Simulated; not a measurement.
# Au2Yb, a composed functional: a self-consistent calculation at fixed positions

Program: an electronic-structure code (development build), plane waves with its own PAW datasets. The cell matches entry 1510477 of the Crystallography Open Database, at 1.002 times its volume per atom.

## Input

Lengths are in Å, energies in eV and positions fractional. Keys for the starting density, mixing and convergence are left out.

```yaml
crystal:
  lattice:
    - [-1.81795367, 1.81795367, 4.44485419]
    - [1.81795367, -1.81795367, 4.44485419]
    - [1.81795367, 1.81795367, -4.44485419]
  atoms:
    - { symbol: Au, position: [0.333, 0.333, 0.0] }
    - { symbol: Au, position: [0.667, 0.667, 0.0] }
    - { symbol: Yb, position: [0.0, 0.0, 0.0], spin: 1.0 }
kpoints:
  mp_grid: { grid: [5, 5, 7], shift: [0, 0, 0] }
magnetization:
  spin_polarized: true
scf:
  occupations: { method: fermi_dirac }
hamiltonian:
  pseudopotentials: { kind: paw }
  xc:
    exchange: pbe
    correlation: pbe
    exx: [{ coeff: 0.325, omega: 1.065 }, { coeff: 0.055 }]
basis:
  ecutwfc: 420
```

## Result

- Free energy: -40098.8832 eV per cell, -13366.2944 eV per atom (its zero depends on the PAW datasets)
- Energy extrapolated to zero smearing: -40098.8632 eV per cell
- Valence electrons: 62
- k-points at the start of the run: 54
- Spin: collinear
- Total spin moment of the cell: about 0.9 μB

Electrons near each atom are the smooth valence density's integral over a sphere (radii in Å: Au 1.40, Yb 1.40). The spheres may overlap, only waves up to 11 Å⁻¹ are summed, and the values aren't ionic charges. The spin moments are the program's own, from other spheres that don't overlap.

| Atom | Electrons | Spin moment, μB |
|---|---|---|
| Au 1 | 17.96 | 0.00 |
| Au 2 | 17.96 | 0.00 |
| Yb 3 | 21.97 | 0.92 |

Long-wave Fourier components of the smooth valence density, as its integral over the cell times exp(-iG·r), in electrons:

| h k l | d, Å | Re | Im |
|---|---|---|---|
| 1 1 -1 | 4.445 | 4.37 | 0.00 |
| 0 1 0 | 3.365 | 4.48 | 0.00 |
| 1 0 -1 | 3.365 | 4.48 | 0.00 |
| 0 1 -1 | 3.365 | 4.48 | 0.00 |
| 1 0 0 | 3.365 | 4.48 | 0.00 |
| 1 -1 0 | 2.571 | 34.7 | 0.00 |
| 0 0 1 | 2.571 | 34.7 | 0.00 |
| 1 2 -1 | 2.297 | 30.8 | 0.00 |
| 1 2 -2 | 2.297 | 30.7 | 0.00 |
| 2 1 -2 | 2.297 | 30.8 | 0.00 |
| 2 1 -1 | 2.297 | 30.7 | 0.00 |
| 0 2 -1 | 2.225 | 4.73 | 0.00 |
| 1 1 0 | 2.225 | 4.73 | 0.00 |
| 1 1 -2 | 2.225 | 4.73 | 0.00 |

This state isn't known to be the ground state.
